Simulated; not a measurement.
# Lu4Si4Au4, a composed functional: a self-consistent calculation at fixed positions

Program: an electronic-structure code (development build), plane waves with its own PAW datasets. The cell is strained, with displaced atoms. It was generated, and needn't be a real material.

## Input

Lengths are in Å, energies in eV and positions fractional. Keys for the starting density, mixing and convergence are left out.

```yaml
crystal:
  lattice:
    - [6.3915, 3.755938, -0.138758]
    - [-2.231757, 3.93132, -0.026959]
    - [-0.093681, -0.106256, 7.09606]
  atoms:
    - { symbol: Lu, position: [0.999734, 0.994449, 0.001133] }
    - { symbol: Lu, position: [0.497468, 0.494003, 0.99975] }
    - { symbol: Lu, position: [0.994138, 0.003657, 0.498033] }
    - { symbol: Lu, position: [0.494374, 0.49237, 0.489972] }
    - { symbol: Si, position: [0.176239, 0.503455, 0.296151] }
    - { symbol: Si, position: [0.665718, 0.988007, 0.31038] }
    - { symbol: Si, position: [0.167927, 0.504531, 0.706406] }
    - { symbol: Si, position: [0.668935, 0.022494, 0.700739] }
    - { symbol: Au, position: [0.340949, 0.003762, 0.221102] }
    - { symbol: Au, position: [0.847849, 0.501798, 0.236899] }
    - { symbol: Au, position: [0.33695, 0.006501, 0.771873] }
    - { symbol: Au, position: [0.830408, 0.517559, 0.786181] }
kpoints:
  mp_grid: { grid: [3, 4, 3], shift: [0.0, 0.0, 0.5] }
magnetization:
  spin_polarized: false
scf:
  occupations: { method: fermi_dirac }
  lower_state_search: "off"
hamiltonian:
  pseudopotentials: { kind: paw }
  xc: { exchange: r2scan, correlation: pbesol }
basis:
  ecutwfc: 500
```

## Result

- Free energy: -114305.2449 eV per cell, -9525.4371 eV per atom (its zero depends on the PAW datasets)
- Energy extrapolated to zero smearing: -114305.2156 eV per cell
- Valence electrons: 192
- k-points at the start of the run: 19
- Spin: not polarised

Electrons near each atom are the smooth valence density's integral over a sphere (radii in Å: Lu 1.40, Si 1.40, Au 1.40). The spheres may overlap, only waves up to 11 Å⁻¹ are summed, and the values aren't ionic charges.

| Atom | Electrons |
|---|---|
| Lu 1 | 22.79 |
| Lu 2 | 22.79 |
| Lu 3 | 22.89 |
| Lu 4 | 22.92 |
| Si 5 | 3.48 |
| Si 6 | 3.46 |
| Si 7 | 3.38 |
| Si 8 | 3.43 |
| Au 9 | 18.07 |
| Au 10 | 18.04 |
| Au 11 | 18.04 |
| Au 12 | 18.03 |

Long-wave Fourier components of the smooth valence density, as the integral over the cell of the density times exp(-iG·r), in electrons:

| h k l | d, Å | Re | Im |
|---|---|---|---|
| 1 0 0 | 7.409 | -0.16 | -0.45 |
| 0 0 1 | 7.092 | 6.88 | -2.02 |
| 1 0 -1 | 5.222 | 0.46 | -0.32 |
| 1 0 1 | 5.030 | -0.51 | -0.99 |
| 0 1 0 | 4.520 | 0.05 | -0.70 |
| 1 1 0 | 3.884 | 42.2 | -36.1 |
| 1 -1 0 | 3.834 | 46.2 | -42.6 |
| 0 1 -1 | 3.832 | 0.70 | 0.24 |
| 0 1 1 | 3.791 | -0.90 | 2.87 |
| 2 0 0 | 3.704 | 48.6 | 46.9 |
| 0 0 2 | 3.546 | 19.2 | 5.45 |
| 1 1 -1 | 3.450 | -3.73 | -7.75 |
| 1 -1 -1 | 3.386 | -4.41 | -11.8 |
| 1 1 1 | 3.364 | -3.84 | -9.48 |

This state isn't known to be the ground state.
